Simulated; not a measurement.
# Y2O8Ta2, r2SCAN: a self-consistent calculation at fixed positions

Program: an electronic-structure code (development build), plane waves with its own PAW datasets. The cell matches entry 1535553 of the Crystallography Open Database, at 0.974 times its volume per atom.

## Input

Lengths are in Å, energies in eV and positions fractional. Keys for the starting density, mixing and convergence are left out.

```yaml
crystal:
  lattice:
    - [5.25158022, 0.0, 0.0]
    - [0.0, 5.40323967, 0.0]
    - [-0.56911944, 0.0, 5.03415211]
  atoms:
    - { symbol: "Y", position: [0.25, 0.7658, 0.0] }
    - { symbol: "Y", position: [0.75, 0.2342, 0.0] }
    - { symbol: O, position: [0.489, 0.434, 0.268] }
    - { symbol: O, position: [0.011, 0.434, 0.732] }
    - { symbol: O, position: [0.511, 0.566, 0.732] }
    - { symbol: O, position: [0.989, 0.566, 0.268] }
    - { symbol: Ta, position: [0.25, 0.3056, 0.5] }
    - { symbol: Ta, position: [0.75, 0.6944, 0.5] }
    - { symbol: O, position: [0.102, 0.084, 0.252] }
    - { symbol: O, position: [0.398, 0.084, 0.748] }
    - { symbol: O, position: [0.898, 0.916, 0.748] }
    - { symbol: O, position: [0.602, 0.916, 0.252] }
kpoints:
  mp_grid: { grid: [4, 4, 4], shift: [0.5, 0.0, 0.5] }
magnetization:
  spin_polarized: false
scf:
  occupations: { method: fermi_dirac, width: 0.0344 }
  lower_state_search: "off"
hamiltonian:
  pseudopotentials: { kind: paw }
  xc: r2scan
basis:
  ecutwfc: 500
```

## Result

- Free energy: -32178.6075 eV per cell, -2681.5506 eV per atom (its zero depends on the PAW datasets)
- Energy extrapolated to zero smearing: -32178.6075 eV per cell
- Valence electrons: 96
- k-points at the start of the run: 24
- Spin: not polarised

Electrons near each atom are the smooth valence density's integral over a sphere (radii in Å: Y 1.40, O 0.95, Ta 1.40). The spheres may overlap, only waves up to 11 Å⁻¹ are summed, and the values aren't ionic charges.

| Atom | Electrons |
|---|---|
| Y 1 | 8.94 |
| Y 2 | 8.94 |
| O 3 | 5.86 |
| O 4 | 5.86 |
| O 5 | 5.86 |
| O 6 | 5.86 |
| Ta 7 | 12.20 |
| Ta 8 | 12.20 |
| O 9 | 5.86 |
| O 10 | 5.86 |
| O 11 | 5.86 |
| O 12 | 5.86 |

Long-wave Fourier components of the smooth valence density, as its integral over the cell times exp(-iG·r), in electrons:

| h k l | d, Å | Re | Im |
|---|---|---|---|
| 0 1 0 | 5.403 | -6.25 | 0.00 |
| 0 0 1 | 5.034 | -6.05 | 0.00 |
| 1 1 0 | 3.754 | -8.78 | 0.00 |
| 1 -1 0 | 3.754 | 8.78 | 0.00 |
| 0 1 1 | 3.683 | 8.44 | 0.00 |
| 0 1 -1 | 3.683 | 8.44 | 0.00 |
| 1 1 -1 | 3.133 | 23.8 | 0.00 |
| 1 -1 -1 | 3.133 | -23.8 | 0.00 |
| 1 1 1 | 2.899 | 21.7 | 0.00 |
| 1 -1 1 | 2.899 | -21.7 | 0.00 |
| 0 2 0 | 2.702 | 1.96 | 0.00 |
| 2 0 0 | 2.609 | 1.31 | 0.00 |
| 0 0 2 | 2.517 | -12.8 | 0.00 |
| 2 0 -1 | 2.431 | 12.8 | 0.00 |

This state isn't known to be the ground state.
